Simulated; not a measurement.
# Sn4F10O2, a composed functional: a self-consistent calculation at fixed positions

Program: an electronic-structure code (development build), plane waves with its own PAW datasets. The cell is a slab in vacuum. It was generated, and needn't be a real material.

## Input

Lengths are in Å, energies in eV and positions fractional. Keys for the starting density, mixing and convergence are left out.

```yaml
crystal:
  lattice:
    - [5.64977, 0.0, 0.0]
    - [1.961574, 5.545082, 0.0]
    - [0.0, 0.0, 14.838933]
  atoms:
    - { symbol: Sn, position: [0.291474, 0.371681, 0.37018] }
    - { symbol: Sn, position: [0.109822, 0.119209, 0.208868] }
    - { symbol: Sn, position: [0.735698, 0.740619, 0.287291] }
    - { symbol: Sn, position: [0.48195, 0.569577, 0.04766] }
    - { symbol: F, position: [0.48908, 0.538646, 0.289913] }
    - { symbol: F, position: [0.884876, 0.010057, 0.287913] }
    - { symbol: F, position: [0.768561, 0.75782, 0.407579] }
    - { symbol: F, position: [0.766825, 0.691181, 0.149469] }
    - { symbol: F, position: [0.619328, 0.260029, 0.424286] }
    - { symbol: F, position: [0.254523, 0.838731, 0.144495] }
    - { symbol: F, position: [0.807085, 0.230788, 0.128218] }
    - { symbol: F, position: [0.239986, 0.674739, 0.4236] }
    - { symbol: F, position: [0.189694, 0.170989, 0.443819] }
    - { symbol: F, position: [0.295967, 0.280277, 0.112799] }
    - { symbol: O, position: [0.432685, 0.062273, 0.280442] }
    - { symbol: O, position: [0.038372, 0.45091, 0.295077] }
kpoints:
  mp_grid: { grid: [4, 3, 1], shift: [0.5, 0.5, 0.0] }
magnetization:
  spin_polarized: false
scf:
  occupations: { method: fermi_dirac }
  lower_state_search: "off"
hamiltonian:
  pseudopotentials: { kind: paw }
  xc: { exchange: r2scan, correlation: pbesol }
basis:
  ecutwfc: 500
```

## Result

- Free energy: -33443.5671 eV per cell, -2090.2229 eV per atom (its zero depends on the PAW datasets)
- Energy extrapolated to zero smearing: -33443.5586 eV per cell
- Valence electrons: 138
- k-points at the start of the run: 6
- Spin: not polarised

Electrons near each atom are the smooth valence density's integral over a sphere (radii in Å: Sn 1.40, F 0.96, O 0.95). The spheres may overlap, only waves up to 11 Å⁻¹ are summed, and the values aren't ionic charges.

| Atom | Electrons |
|---|---|
| Sn 1 | 13.66 |
| Sn 2 | 12.67 |
| Sn 3 | 12.88 |
| Sn 4 | 11.73 |
| F 5 | 6.79 |
| F 6 | 6.80 |
| F 7 | 6.82 |
| F 8 | 6.74 |
| F 9 | 6.77 |
| F 10 | 6.85 |
| F 11 | 6.74 |
| F 12 | 6.79 |
| F 13 | 6.81 |
| F 14 | 6.71 |
| O 15 | 5.76 |
| O 16 | 5.97 |

Long-wave Fourier components of the smooth valence density, as its integral over the cell times exp(-iG·r), in electrons:

| h k l | d, Å | Re | Im |
|---|---|---|---|
| 0 0 1 | 14.839 | -9.07 | -98.3 |
| 0 0 2 | 7.420 | -21.4 | 11.6 |
| 0 1 0 | 5.545 | -9.64 | -3.90 |
| 1 0 0 | 5.326 | -8.02 | -9.57 |
| 0 1 1 | 5.194 | -3.41 | 5.12 |
| 0 1 -1 | 5.194 | 0.51 | 3.18 |
| 1 0 1 | 5.013 | -7.62 | 2.54 |
| 1 0 -1 | 5.013 | -1.60 | 3.61 |
| 0 0 3 | 4.946 | 5.77 | -21.2 |
| 1 1 0 | 4.704 | -4.64 | -3.95 |
| 1 1 1 | 4.484 | 10.5 | -7.40 |
| 1 1 -1 | 4.484 | 19.5 | -26.3 |
| 0 1 2 | 4.442 | -13.8 | -10.5 |
| 0 1 -2 | 4.442 | -12.9 | 5.20 |

This state isn't known to be the ground state.
